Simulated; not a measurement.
# Tl4Zn2F8, r2SCAN: a self-consistent calculation at fixed positions

Program: an electronic-structure code (development build), plane waves with its own PAW datasets. The cell is a known structure type with other elements put in, then strained and with its atoms displaced. It was generated, and needn't be a real material.

## Input

Lengths are in Å, energies in eV and positions fractional. Keys for the starting density, mixing and convergence are left out.

```yaml
crystal:
  lattice:
    - [6.003888, 0.005856, -0.00038]
    - [0.006093, 6.283003, -0.033856]
    - [2.249635, -0.035448, 6.962118]
  atoms:
    - { symbol: Tl, position: [0.243114, 0.529982, 0.430553] }
    - { symbol: Tl, position: [0.726974, 0.028157, 0.53843] }
    - { symbol: Zn, position: [0.698798, 0.516302, 0.837972] }
    - { symbol: Zn, position: [0.234229, 0.953272, 0.199515] }
    - { symbol: F, position: [0.96978, 0.225557, 0.269964] }
    - { symbol: F, position: [0.982281, 0.746922, 0.743811] }
    - { symbol: F, position: [0.051214, 0.197665, 0.742924] }
    - { symbol: F, position: [0.96997, 0.739935, 0.260415] }
    - { symbol: Tl, position: [0.307462, 0.465197, 0.939179] }
    - { symbol: Tl, position: [0.797409, 0.99907, 0.039936] }
    - { symbol: F, position: [0.595677, 0.453442, 0.596948] }
    - { symbol: F, position: [0.449119, 0.962752, 0.415076] }
    - { symbol: F, position: [0.580601, 0.442563, 0.092986] }
    - { symbol: F, position: [0.402741, 0.923738, 0.866902] }
kpoints:
  mp_grid: { grid: [3, 3, 3], shift: [0.5, 0.0, 0.5] }
magnetization:
  spin_polarized: false
scf:
  occupations: { method: fermi_dirac }
  lower_state_search: "off"
hamiltonian:
  pseudopotentials: { kind: paw }
  xc: r2scan
basis:
  ecutwfc: 500
```

## Result

- Free energy: -58963.8092 eV per cell, -4211.7007 eV per atom (its zero depends on the PAW datasets)
- Energy extrapolated to zero smearing: -58963.8076 eV per cell
- Valence electrons: 132
- k-points at the start of the run: 14
- Spin: not polarised

Electrons near each atom are the smooth valence density's integral over a sphere (radii in Å: Tl 1.40, Zn 1.40, F 0.96). The spheres may overlap, only waves up to 11 Å⁻¹ are summed, and the values aren't ionic charges.

| Atom | Electrons |
|---|---|
| Tl 1 | 11.12 |
| Tl 2 | 11.23 |
| Zn 3 | 11.49 |
| Zn 4 | 10.80 |
| F 5 | 6.66 |
| F 6 | 6.65 |
| F 7 | 6.62 |
| F 8 | 6.67 |
| Tl 9 | 11.29 |
| Tl 10 | 11.14 |
| F 11 | 6.67 |
| F 12 | 6.68 |
| F 13 | 6.74 |
| F 14 | 6.62 |

Long-wave Fourier components of the smooth valence density, as its integral over the cell times exp(-iG·r), in electrons:

| h k l | d, Å | Re | Im |
|---|---|---|---|
| 0 0 1 | 6.962 | 6.05 | 0.22 |
| 0 1 0 | 6.283 | 2.47 | 2.77 |
| 1 0 0 | 5.713 | -0.95 | 1.91 |
| 1 0 1 | 5.284 | -14.6 | -6.53 |
| 0 1 -1 | 4.689 | -5.96 | 15.0 |
| 0 1 1 | 4.639 | -1.97 | -14.2 |
| 1 1 0 | 4.238 | 15.0 | 6.05 |
| 1 -1 0 | 4.216 | 5.31 | 3.54 |
| 1 -1 1 | 4.051 | 15.4 | 0.15 |
| 1 1 1 | 4.037 | 10.4 | -10.4 |
| 1 0 -1 | 3.871 | 10.8 | 6.89 |
| 1 0 2 | 3.487 | -12.9 | 2.73 |
| 0 0 2 | 3.481 | -3.25 | 8.05 |
| 1 1 -1 | 3.310 | 3.43 | -4.14 |

This state isn't known to be the ground state.
